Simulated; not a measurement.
# Lu6Te2Pd2Tm, PBE: a self-consistent calculation at fixed positions

Program: an electronic-structure code (development build), plane waves with its own PAW datasets. The cell is a crystal's, with a point defect. It was generated, and needn't be a real material.

## Input

Lengths are in Å, energies in eV and positions fractional. Keys for the starting density, mixing and convergence are left out.

```yaml
crystal:
  lattice:
    - [-1.914761, 7.456236, 4.626447]
    - [3.821693, 0.000201, -0.003542]
    - [1.915548, 7.470039, -4.648313]
  atoms:
    - { symbol: Lu, position: [0.995134, 0.999998, 0.989755] }
    - { symbol: Te, position: [0.28095, 0.741928, 0.73314] }
    - { symbol: Lu, position: [0.902716, 0.231897, 0.374725] }
    - { symbol: Lu, position: [0.626669, 0.244922, 0.098084] }
    - { symbol: Pd, position: [0.683454, 0.94056, 0.836781] }
    - { symbol: Pd, position: [0.170822, 0.91611, 0.317757] }
    - { symbol: Tm, position: [0.320963, 0.643274, 0.047412] }
    - { symbol: Lu, position: [0.953042, 0.624805, 0.694081] }
    - { symbol: Lu, position: [0.283593, 0.393141, 0.443807] }
    - { symbol: Lu, position: [0.541136, 0.409857, 0.71617] }
    - { symbol: Te, position: [0.665092, 0.676555, 0.336181] }
kpoints:
  mp_grid: { grid: [3, 5, 3], shift: [0.5, 0.0, 0.0] }
magnetization:
  spin_polarized: false
scf:
  occupations: { method: fermi_dirac }
  lower_state_search: "off"
hamiltonian:
  pseudopotentials: { kind: paw }
  xc: pbe
basis:
  ecutwfc: 420
```

## Result

- Free energy: -129219.3483 eV per cell, -11747.2135 eV per atom (its zero depends on the PAW datasets)
- Energy extrapolated to zero smearing: -129219.0688 eV per cell
- Valence electrons: 241
- k-points at the start of the run: 23
- Spin: not polarised

Electrons near each atom are the smooth valence density's integral over a sphere (radii in Å: Lu 1.40, Te 1.40, Pd 1.40, Tm 1.40). The spheres may overlap, only waves up to 11 Å⁻¹ are summed, and the values aren't ionic charges.

| Atom | Electrons |
|---|---|
| Lu 1 | 22.82 |
| Te 2 | 14.36 |
| Lu 3 | 22.87 |
| Lu 4 | 22.91 |
| Pd 5 | 17.47 |
| Pd 6 | 17.50 |
| Tm 7 | 21.02 |
| Lu 8 | 22.92 |
| Lu 9 | 23.02 |
| Lu 10 | 23.02 |
| Te 11 | 14.39 |

Long-wave Fourier components of the smooth valence density, as its integral over the cell times exp(-iG·r), in electrons:

| h k l | d, Å | Re | Im |
|---|---|---|---|
| 0 0 1 | 7.886 | 4.26 | 2.92 |
| 1 0 0 | 7.865 | 2.73 | 0.20 |
| 1 0 1 | 7.463 | -21.7 | 4.42 |
| 1 0 -1 | 4.636 | -3.95 | 20.0 |
| 1 0 2 | 4.389 | 9.46 | 1.03 |
| 2 0 1 | 4.379 | 6.66 | 12.5 |
| 0 0 2 | 3.943 | -9.22 | 15.9 |
| 2 0 0 | 3.933 | -2.93 | -4.28 |
| 2 0 2 | 3.732 | -13.3 | -4.02 |
| 0 1 1 | 3.702 | 6.20 | -3.89 |
| 1 -1 0 | 3.702 | 6.13 | 4.97 |
| 1 -1 -1 | 3.536 | -28.1 | 5.09 |
| 0 1 0 | 3.531 | -14.8 | -0.72 |
| 0 1 2 | 3.197 | 17.4 | 4.55 |

This state isn't known to be the ground state.
